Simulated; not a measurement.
# CeO3V, r2SCAN0: a self-consistent calculation at fixed positions

Program: an electronic-structure code (development build), plane waves with its own PAW datasets. The cell matches entry 4124857 of the Crystallography Open Database, at 1.034 times its volume per atom.

## Input

Lengths are in Å, energies in eV and positions fractional. Keys for the starting density, mixing and convergence are left out.

```yaml
crystal:
  lattice:
    - [3.944374, 0.0, 0.0]
    - [0.0, 3.944374, 0.0]
    - [0.0, 0.0, 3.944374]
  atoms:
    - { symbol: Ce, position: [0.0, 0.0, 0.0] }
    - { symbol: O, position: [0.5, 0.5, 0.0] }
    - { symbol: O, position: [0.0, 0.5, 0.5] }
    - { symbol: O, position: [0.5, 0.0, 0.5] }
    - { symbol: V, position: [0.5, 0.5, 0.5] }
kpoints:
  mp_grid: { grid: [3, 3, 3], shift: [0, 0, 0] }
magnetization:
  spin_polarized: false
scf:
  occupations: { method: gaussian, width: 0.0506 }
hamiltonian:
  pseudopotentials: { kind: paw }
  xc: r2scan0
basis:
  ecutwfc: 500
```

## Result

The hybrid ran on the mesh above. Its free energy and density were then corrected to a 5×5×5 mesh, by adding the change that an r2SCAN run showed between the two meshes.

- Free energy: -11213.9714 eV per cell, -2242.7943 eV per atom (its zero depends on the PAW datasets)
- Valence electrons: 43
- Spin: not polarised

Electrons near each atom are the smooth valence density's integral over a sphere (radii in Å: Ce 1.40, O 0.95, V 1.40). The spheres may overlap, only waves up to 11 Å⁻¹ are summed, and the values aren't ionic charges.

| Atom | Electrons |
|---|---|
| Ce 1 | 9.09 |
| O 2 | 5.77 |
| O 3 | 5.77 |
| O 4 | 5.77 |
| V 5 | 13.11 |

Long-wave Fourier components of the smooth valence density, as the integral over the cell of the density times exp(-iG·r), in electrons:

| h k l | d, Å | Re | Im |
|---|---|---|---|
| 0 0 1 | 3.944 | -8.26 | 0.00 |
| 0 1 0 | 3.944 | -8.37 | 0.00 |
| 1 0 0 | 3.944 | -8.37 | 0.00 |
| 0 1 1 | 2.789 | 7.44 | 0.00 |
| 0 1 -1 | 2.789 | 7.44 | 0.00 |
| 1 0 1 | 2.789 | 7.44 | 0.00 |
| 1 0 -1 | 2.789 | 7.44 | 0.00 |
| 1 1 0 | 2.789 | 7.30 | 0.00 |
| 1 -1 0 | 2.789 | 7.60 | 0.00 |
| 1 1 1 | 2.277 | 6.84 | 0.00 |
| 1 1 -1 | 2.277 | 6.82 | 0.00 |
| 1 -1 1 | 2.277 | 6.64 | 0.00 |
| 1 -1 -1 | 2.277 | 6.65 | 0.00 |
| 0 0 2 | 1.972 | 15.8 | 0.00 |

A later search on this cell and these settings reached a state 40 meV per atom lower, so the state above isn't the ground state. Spin polarisation was switched off, and a magnetic state may lie much lower.
